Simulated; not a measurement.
# P2Ag2Sr2, r2SCAN: a self-consistent calculation at fixed positions

Program: an electronic-structure code (development build), plane waves with its own PAW datasets. The cell is a crystal's, with a point defect. It was generated, and needn't be a real material. It carries a charge of +1 e.

## Input

Lengths are in Å, energies in eV and positions fractional. Keys for the starting density, mixing and convergence are left out.

```yaml
crystal:
  lattice:
    - [4.443354, -0.000572, -0.019871]
    - [-2.222172, 3.892695, -0.017022]
    - [-0.037092, -0.058104, 8.338237]
  atoms:
    - { symbol: P, position: [0.3082, 0.67595, 0.233847] }
    - { symbol: P, position: [0.727225, 0.376011, 0.781628] }
    - { symbol: Ag, position: [0.960552, 0.016923, 0.977635] }
    - { symbol: Sr, position: [0.019013, 0.014209, 0.464725] }
    - { symbol: Sr, position: [0.316877, 0.658676, 0.747592] }
    - { symbol: Ag, position: [0.670189, 0.349175, 0.26291] }
kpoints:
  mp_grid: { grid: [5, 5, 2], shift: [0.0, 0.0, 0.5] }
magnetization:
  spin_polarized: true
scf:
  occupations: { method: gaussian, width: 0.0901 }
hamiltonian:
  pseudopotentials: { kind: paw }
  xc: r2scan
total_charge: 1
basis:
  ecutwfc: 500
```

## Result

- Free energy: -23845.9606 eV per cell, -3974.3268 eV per atom (its zero depends on the PAW datasets)
- Energy extrapolated to zero smearing: -23845.9535 eV per cell
- Valence electrons: 67
- k-points at the start of the run: 25
- Spin: collinear
- Total spin moment of the cell: about 0.5 μB

Electrons near each atom are the smooth valence density's integral over a sphere (radii in Å: P 1.39, Ag 1.40, Sr 1.40). The spheres may overlap, only waves up to 11 Å⁻¹ are summed, and the values aren't ionic charges. The spin moments are the program's own, from other spheres that don't overlap.

| Atom | Electrons | Spin moment, μB |
|---|---|---|
| P 1 | 4.26 | 0.02 |
| P 2 | 4.58 | 0.17 |
| Ag 3 | 17.80 | 0.03 |
| Sr 4 | 8.00 | 0.00 |
| Sr 5 | 8.37 | 0.04 |
| Ag 6 | 18.06 | 0.01 |

Long-wave Fourier components of the smooth valence density, as the integral over the cell of the density times exp(-iG·r), in electrons:

| h k l | d, Å | Re | Im |
|---|---|---|---|
| 0 0 1 | 8.337 | 9.01 | -8.49 |
| 0 0 2 | 4.169 | -6.93 | 9.95 |
| 0 1 0 | 3.892 | 5.41 | -8.55 |
| 1 -1 0 | 3.859 | 6.52 | -3.60 |
| 1 0 0 | 3.858 | 9.24 | 10.6 |
| 0 1 -1 | 3.546 | 20.8 | -5.52 |
| 1 0 -1 | 3.521 | -3.31 | -2.40 |
| 0 1 1 | 3.508 | -3.17 | 5.01 |
| 1 -1 -1 | 3.503 | 21.9 | 1.89 |
| 1 -1 1 | 3.501 | -6.31 | 9.57 |
| 1 0 1 | 3.482 | 20.4 | 8.98 |
| 0 1 -2 | 2.865 | 23.8 | 0.25 |
| 1 0 -2 | 2.853 | 26.8 | -8.46 |
| 1 -1 -2 | 2.833 | 22.7 | 7.01 |

This state isn't known to be the ground state.
